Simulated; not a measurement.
# PtPr, PBE: a self-consistent calculation at fixed positions

Program: an electronic-structure code (development build), plane waves with its own PAW datasets. The cell is a known structure type with other elements put in, at an estimated volume. It was generated, and needn't be a real material.

## Input

Lengths are in Å, energies in eV and positions fractional. Keys for the starting density, mixing and convergence are left out.

```yaml
crystal:
  lattice:
    - [0.0, 2.84974, 2.84974]
    - [2.84974, 0.0, 2.84974]
    - [2.84974, 2.84974, 0.0]
  atoms:
    - { symbol: Pt, position: [0.0, 0.0, 0.0] }
    - { symbol: Pr, position: [0.5, 0.5, 0.5] }
kpoints:
  mp_grid: { grid: [6, 6, 6], shift: [0.0, 0.0, 0.0] }
magnetization:
  spin_polarized: false
scf:
  occupations: { method: fermi_dirac }
  lower_state_search: "off"
hamiltonian:
  pseudopotentials: { kind: paw }
  xc: pbe
basis:
  ecutwfc: 420
```

## Result

- Free energy: -19459.1396 eV per cell, -9729.5698 eV per atom (its zero depends on the PAW datasets)
- Energy extrapolated to zero smearing: -19458.9464 eV per cell
- Valence electrons: 31
- k-points at the start of the run: 16
- Spin: not polarised

Electrons near each atom are the smooth valence density's integral over a sphere (radii in Å: Pt 1.40, Pr 1.40). The spheres may overlap, only waves up to 11 Å⁻¹ are summed, and the values aren't ionic charges.

| Atom | Electrons |
|---|---|
| Pt 1 | 17.15 |
| Pr 2 | 10.60 |

Long-wave Fourier components of the smooth valence density, as the integral over the cell of the density times exp(-iG·r), in electrons:

| h k l | d, Å | Re | Im |
|---|---|---|---|
| 0 1 0 | 3.291 | 5.46 | 0.00 |
| 1 0 0 | 3.291 | 5.46 | 0.00 |
| 0 0 1 | 3.291 | 5.46 | 0.00 |
| 1 1 1 | 3.291 | 5.46 | 0.00 |
| 0 1 1 | 2.850 | 15.5 | 0.00 |
| 1 0 1 | 2.850 | 15.5 | 0.00 |
| 1 1 0 | 2.850 | 15.5 | 0.00 |
| 0 1 -1 | 2.015 | 8.88 | 0.00 |
| 1 0 -1 | 2.015 | 8.88 | 0.00 |
| 1 1 2 | 2.015 | 8.88 | 0.00 |
| 1 2 1 | 2.015 | 8.88 | 0.00 |
| 1 -1 0 | 2.015 | 8.88 | 0.00 |
| 2 1 1 | 2.015 | 8.88 | 0.00 |
| 0 1 2 | 1.718 | 3.33 | 0.00 |

This state isn't known to be the ground state. Spin polarisation was switched off, and a magnetic state may lie much lower.
